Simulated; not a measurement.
# Zn6Ge3La2, r2SCAN: a self-consistent calculation at fixed positions

Program: an electronic-structure code (development build), plane waves with its own PAW datasets. The cell is strained, with displaced atoms. It was generated, and needn't be a real material.

## Input

Lengths are in Å, energies in eV and positions fractional. Keys for the starting density, mixing and convergence are left out.

```yaml
crystal:
  lattice:
    - [8.022888, 0.022777, 0.029011]
    - [-3.991718, 6.814568, -0.169275]
    - [0.015617, -0.0962, 4.225732]
  atoms:
    - { symbol: Zn, position: [0.186793, 0.001015, 0.996936] }
    - { symbol: Zn, position: [0.80667, 0.796582, 0.966855] }
    - { symbol: Zn, position: [0.000742, 0.198565, 0.025952] }
    - { symbol: Ge, position: [0.377619, 0.007292, 0.505414] }
    - { symbol: Ge, position: [0.624994, 0.640799, 0.517965] }
    - { symbol: Ge, position: [0.005025, 0.382436, 0.486156] }
    - { symbol: La, position: [0.3305, 0.673556, 0.039384] }
    - { symbol: La, position: [0.669049, 0.322036, 0.009626] }
    - { symbol: Zn, position: [0.707953, 0.008303, 0.482981] }
    - { symbol: Zn, position: [0.280515, 0.284952, 0.496085] }
    - { symbol: Zn, position: [0.006389, 0.719474, 0.503557] }
kpoints:
  mp_grid: { grid: [3, 3, 4], shift: [0.0, 0.5, 0.0] }
magnetization:
  spin_polarized: false
scf:
  occupations: { method: fermi_dirac }
  lower_state_search: "off"
hamiltonian:
  pseudopotentials: { kind: paw }
  xc: r2scan
basis:
  ecutwfc: 500
```

## Result

- Free energy: -45396.7174 eV per cell, -4126.9743 eV per atom (its zero depends on the PAW datasets)
- Energy extrapolated to zero smearing: -45396.6919 eV per cell
- Valence electrons: 136
- k-points at the start of the run: 19
- Spin: not polarised

Electrons near each atom are the smooth valence density's integral over a sphere (radii in Å: Zn 1.40, Ge 1.40, La 1.40). The spheres may overlap, only waves up to 11 Å⁻¹ are summed, and the values aren't ionic charges.

| Atom | Electrons |
|---|---|
| Zn 1 | 11.32 |
| Zn 2 | 11.34 |
| Zn 3 | 11.32 |
| Ge 4 | 13.10 |
| Ge 5 | 13.05 |
| Ge 6 | 13.11 |
| La 7 | 8.18 |
| La 8 | 8.17 |
| Zn 9 | 11.17 |
| Zn 10 | 11.11 |
| Zn 11 | 11.15 |

Long-wave Fourier components of the smooth valence density, as its integral over the cell times exp(-iG·r), in electrons:

| h k l | d, Å | Re | Im |
|---|---|---|---|
| 1 0 0 | 6.934 | 11.3 | -0.78 |
| 1 -1 0 | 6.897 | 8.91 | 0.66 |
| 0 1 0 | 6.821 | 11.6 | 0.12 |
| 0 0 1 | 4.222 | -22.1 | -1.70 |
| 2 -1 0 | 4.011 | -16.7 | 13.1 |
| 1 1 0 | 3.966 | -19.5 | -15.0 |
| 1 -2 0 | 3.946 | -17.4 | -19.3 |
| 0 1 -1 | 3.665 | 13.3 | -0.70 |
| 1 -1 1 | 3.649 | 14.6 | 2.89 |
| 1 0 -1 | 3.633 | 12.9 | 2.39 |
| 1 0 1 | 3.580 | 8.14 | -0.68 |
| 1 -1 -1 | 3.555 | 5.70 | -5.18 |
| 0 1 1 | 3.519 | 4.44 | -0.11 |
| 2 0 0 | 3.467 | -5.75 | -3.22 |

This state isn't known to be the ground state.
